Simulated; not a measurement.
# Mn4K4P4, PBE: a self-consistent calculation at fixed positions

Program: an electronic-structure code (development build), plane waves with its own PAW datasets. The cell is strained, with displaced atoms. It was generated, and needn't be a real material.

## Input

Lengths are in Å, energies in eV and positions fractional. Keys for the starting density, mixing and convergence are left out.

```yaml
crystal:
  lattice:
    - [8.479277, -0.226743, -0.053394]
    - [-0.113371, 4.23378, 0.080594]
    - [-0.047886, 0.14456, 7.473192]
  atoms:
    - { symbol: Mn, position: [0.986579, 0.979728, 0.996094] }
    - { symbol: Mn, position: [0.508498, 0.010314, 0.968408] }
    - { symbol: Mn, position: [0.263278, 0.460027, 0.010526] }
    - { symbol: Mn, position: [0.738654, 0.442344, 0.012953] }
    - { symbol: K, position: [0.253786, 0.027923, 0.628703] }
    - { symbol: K, position: [0.743131, 0.031611, 0.640943] }
    - { symbol: K, position: [0.991587, 0.453967, 0.336061] }
    - { symbol: K, position: [0.526353, 0.486946, 0.345936] }
    - { symbol: P, position: [0.268151, 0.986459, 0.222275] }
    - { symbol: P, position: [0.746144, 0.968587, 0.184542] }
    - { symbol: P, position: [0.013298, 0.474548, 0.797386] }
    - { symbol: P, position: [0.493343, 0.502787, 0.811043] }
kpoints:
  mp_grid: { grid: [2, 4, 3], shift: [0.0, 0.5, 0.0] }
magnetization:
  spin_polarized: false
scf:
  occupations: { method: fermi_dirac }
  lower_state_search: "off"
hamiltonian:
  pseudopotentials: { kind: paw }
  xc: pbe
basis:
  ecutwfc: 420
```

## Result

- Free energy: -24767.7385 eV per cell, -2063.9782 eV per atom (its zero depends on the PAW datasets)
- Energy extrapolated to zero smearing: -24767.4411 eV per cell
- Valence electrons: 116
- k-points at the start of the run: 12
- Spin: not polarised

Electrons near each atom are the smooth valence density's integral over a sphere (radii in Å: Mn 1.40, K 1.40, P 1.39). The spheres may overlap, only waves up to 11 Å⁻¹ are summed, and the values aren't ionic charges.

| Atom | Electrons |
|---|---|
| Mn 1 | 14.16 |
| Mn 2 | 14.37 |
| Mn 3 | 14.19 |
| Mn 4 | 14.34 |
| K 5 | 7.91 |
| K 6 | 7.90 |
| K 7 | 7.91 |
| K 8 | 7.93 |
| P 9 | 4.31 |
| P 10 | 4.57 |
| P 11 | 4.34 |
| P 12 | 4.57 |

Long-wave Fourier components of the smooth valence density, as its integral over the cell times exp(-iG·r), in electrons:

| h k l | d, Å | Re | Im |
|---|---|---|---|
| 1 0 0 | 8.470 | -3.31 | 3.18 |
| 0 0 1 | 7.469 | 42.2 | -0.51 |
| 1 0 -1 | 5.633 | -2.82 | 4.34 |
| 1 0 1 | 5.571 | -0.39 | -0.07 |
| 2 0 0 | 4.235 | -0.29 | -0.31 |
| 0 1 0 | 4.227 | 1.12 | -11.0 |
| 1 -1 0 | 3.865 | -0.07 | -0.13 |
| 0 1 1 | 3.740 | -0.40 | 9.29 |
| 0 0 2 | 3.734 | 30.2 | 1.18 |
| 1 1 0 | 3.704 | 2.21 | 2.11 |
| 2 0 -1 | 3.702 | 1.72 | 6.41 |
| 2 0 1 | 3.666 | 1.71 | -2.62 |
| 0 1 -1 | 3.620 | -1.25 | -16.5 |
| 1 -1 -1 | 3.490 | 2.13 | 2.56 |

This state isn't known to be the ground state.
